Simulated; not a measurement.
# Co2Al2O8Br, PBE: a self-consistent calculation at fixed positions

Program: an electronic-structure code (development build), plane waves with its own PAW datasets. The cell is a crystal's, with a point defect. It was generated, and needn't be a real material.

## Input

Lengths are in Å, energies in eV and positions fractional. Keys for the starting density, mixing and convergence are left out.

```yaml
crystal:
  lattice:
    - [3.059652, 4.551052, 0.044846]
    - [3.029851, -4.531218, 0.049928]
    - [-0.10627, 0.003792, -6.744423]
  atoms:
    - { symbol: Co, position: [0.005318, 0.004141, 0.998638], spin: 3.0 }
    - { symbol: Co, position: [0.010863, 0.013932, 0.514796], spin: 3.0 }
    - { symbol: Al, position: [0.403046, 0.68129, 0.758303] }
    - { symbol: Al, position: [0.646741, 0.364659, 0.259299] }
    - { symbol: O, position: [0.24855, 0.771126, 0.957506] }
    - { symbol: O, position: [0.770362, 0.238562, 0.479379] }
    - { symbol: O, position: [0.760124, 0.226635, 0.017366] }
    - { symbol: O, position: [0.238735, 0.777953, 0.535693] }
    - { symbol: O, position: [0.224444, 0.257139, 0.756291] }
    - { symbol: O, position: [0.725687, 0.692644, 0.256123] }
    - { symbol: O, position: [0.269825, 0.217278, 0.251968] }
    - { symbol: O, position: [0.699718, 0.751494, 0.751686] }
    - { symbol: Br, position: [0.098209, 0.571941, 0.1882] }
kpoints:
  mp_grid: { grid: [4, 4, 3], shift: [0.5, 0.0, 0.0] }
magnetization:
  spin_polarized: true
scf:
  occupations: { method: fermi_dirac }
hamiltonian:
  pseudopotentials: { kind: paw }
  xc: pbe
total_charge: 1
basis:
  ecutwfc: 420
```

## Result

- Free energy: -18641.5825 eV per cell, -1433.9679 eV per atom (its zero depends on the PAW datasets)
- Energy extrapolated to zero smearing: -18641.4097 eV per cell
- Valence electrons: 94
- k-points at the start of the run: 24
- Spin: collinear
- Total spin moment of the cell: about 8.7 μB

Electrons near each atom are the smooth valence density's integral over a sphere (radii in Å: Co 1.39, Al 1.40, O 0.95, Br 1.40). The spheres may overlap, only waves up to 11 Å⁻¹ are summed, and the values aren't ionic charges. The spin moments are the program's own, from other spheres that don't overlap.

| Atom | Electrons | Spin moment, μB |
|---|---|---|
| Co 1 | 15.80 | 2.78 |
| Co 2 | 15.79 | 2.84 |
| Al 3 | 4.26 | 0.00 |
| Al 4 | 3.72 | 0.00 |
| O 5 | 5.63 | 0.01 |
| O 6 | 5.43 | 0.54 |
| O 7 | 5.41 | 0.41 |
| O 8 | 5.44 | 0.40 |
| O 9 | 5.40 | 0.75 |
| O 10 | 5.56 | -0.11 |
| O 11 | 5.49 | 0.25 |
| O 12 | 5.68 | 0.26 |
| Br 13 | 5.93 | -0.04 |

Long-wave Fourier components of the smooth valence density, as its integral over the cell times exp(-iG·r), in electrons:

| h k l | d, Å | Re | Im |
|---|---|---|---|
| 0 0 1 | 6.742 | 2.03 | -2.09 |
| 1 0 0 | 5.072 | 30.4 | -3.88 |
| 0 1 0 | 5.041 | 25.4 | 0.37 |
| 1 -1 0 | 4.541 | 23.6 | 0.92 |
| 1 0 -1 | 4.103 | -2.37 | 0.62 |
| 0 1 -1 | 4.090 | 2.97 | -4.48 |
| 1 0 1 | 4.005 | 3.76 | -1.76 |
| 0 1 1 | 3.987 | -4.84 | 6.92 |
| 1 -1 1 | 3.769 | -6.91 | 4.18 |
| 1 -1 -1 | 3.764 | 4.45 | -2.90 |
| 0 0 2 | 3.371 | 20.5 | -2.73 |
| 1 1 0 | 3.044 | 24.6 | -6.22 |
| 1 0 -2 | 2.841 | 26.6 | 3.72 |
| 0 1 -2 | 2.837 | 28.2 | -2.03 |

This state isn't known to be the ground state.
